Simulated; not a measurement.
# ErCo2Si2, r2SCAN: a self-consistent calculation at fixed positions

Program: an electronic-structure code (development build), plane waves with its own PAW datasets. The cell is strained, with displaced atoms. It was generated, and needn't be a real material.

## Input

Lengths are in Å, energies in eV and positions fractional. Keys for the starting density, mixing and convergence are left out.

```yaml
crystal:
  lattice:
    - [0.018944, 3.921576, -0.043074]
    - [3.907056, 0.018944, 0.029158]
    - [1.92648, 2.024208, -4.865206]
  atoms:
    - { symbol: Er, position: [0.006361, 0.003606, 0.970877], spin: 3.0 }
    - { symbol: Co, position: [0.769993, 0.205182, 0.506622], spin: 3.0 }
    - { symbol: Co, position: [0.227779, 0.745681, 0.519087], spin: 3.0 }
    - { symbol: Si, position: [0.400229, 0.360218, 0.26906] }
    - { symbol: Si, position: [0.629187, 0.622374, 0.743371] }
kpoints:
  mp_grid: { grid: [5, 5, 4], shift: [0.0, 0.0, 0.0] }
magnetization:
  spin_polarized: true
scf:
  occupations: { method: fermi_dirac }
hamiltonian:
  pseudopotentials: { kind: paw }
  xc: r2scan
basis:
  ecutwfc: 500
```

## Result

- Free energy: -23644.2008 eV per cell, -4728.8402 eV per atom (its zero depends on the PAW datasets)
- Energy extrapolated to zero smearing: -23644.1471 eV per cell
- Valence electrons: 64
- k-points at the start of the run: 51
- Spin: collinear
- Total spin moment of the cell: about 3.5 μB

Electrons near each atom are the smooth valence density's integral over a sphere (radii in Å: Er 1.40, Co 1.39, Si 1.40). The spheres may overlap, only waves up to 11 Å⁻¹ are summed, and the values aren't ionic charges. The spin moments are the program's own, from other spheres that don't overlap.

| Atom | Electrons | Spin moment, μB |
|---|---|---|
| Er 1 | 19.85 | 2.93 |
| Co 2 | 17.21 | 0.34 |
| Co 3 | 17.21 | 0.36 |
| Si 4 | 3.77 | -0.02 |
| Si 5 | 3.99 | -0.01 |

Long-wave Fourier components of the smooth valence density, as its integral over the cell times exp(-iG·r), in electrons:

| h k l | d, Å | Re | Im |
|---|---|---|---|
| 0 0 1 | 4.857 | -12.5 | 5.79 |
| 1 0 1 | 3.664 | 11.4 | 2.78 |
| 0 1 0 | 3.644 | 17.3 | 0.06 |
| 1 0 0 | 3.608 | 17.2 | -0.36 |
| 0 1 1 | 3.606 | 8.97 | 2.19 |
| 1 1 1 | 2.781 | -9.02 | -0.48 |
| 1 -1 0 | 2.754 | -7.99 | 2.96 |
| 1 0 2 | 2.524 | 14.2 | 3.69 |
| 0 1 -1 | 2.512 | 11.3 | -2.97 |
| 0 1 2 | 2.475 | 17.1 | 4.12 |
| 1 0 -1 | 2.470 | 8.99 | -3.14 |
| 0 0 2 | 2.429 | 32.2 | 0.88 |
| 1 -1 1 | 2.423 | 33.0 | -2.86 |
| 1 1 2 | 2.419 | 33.6 | 3.66 |

This state isn't known to be the ground state. An open f shell has many self-consistent states, and a run often ends in a higher one.
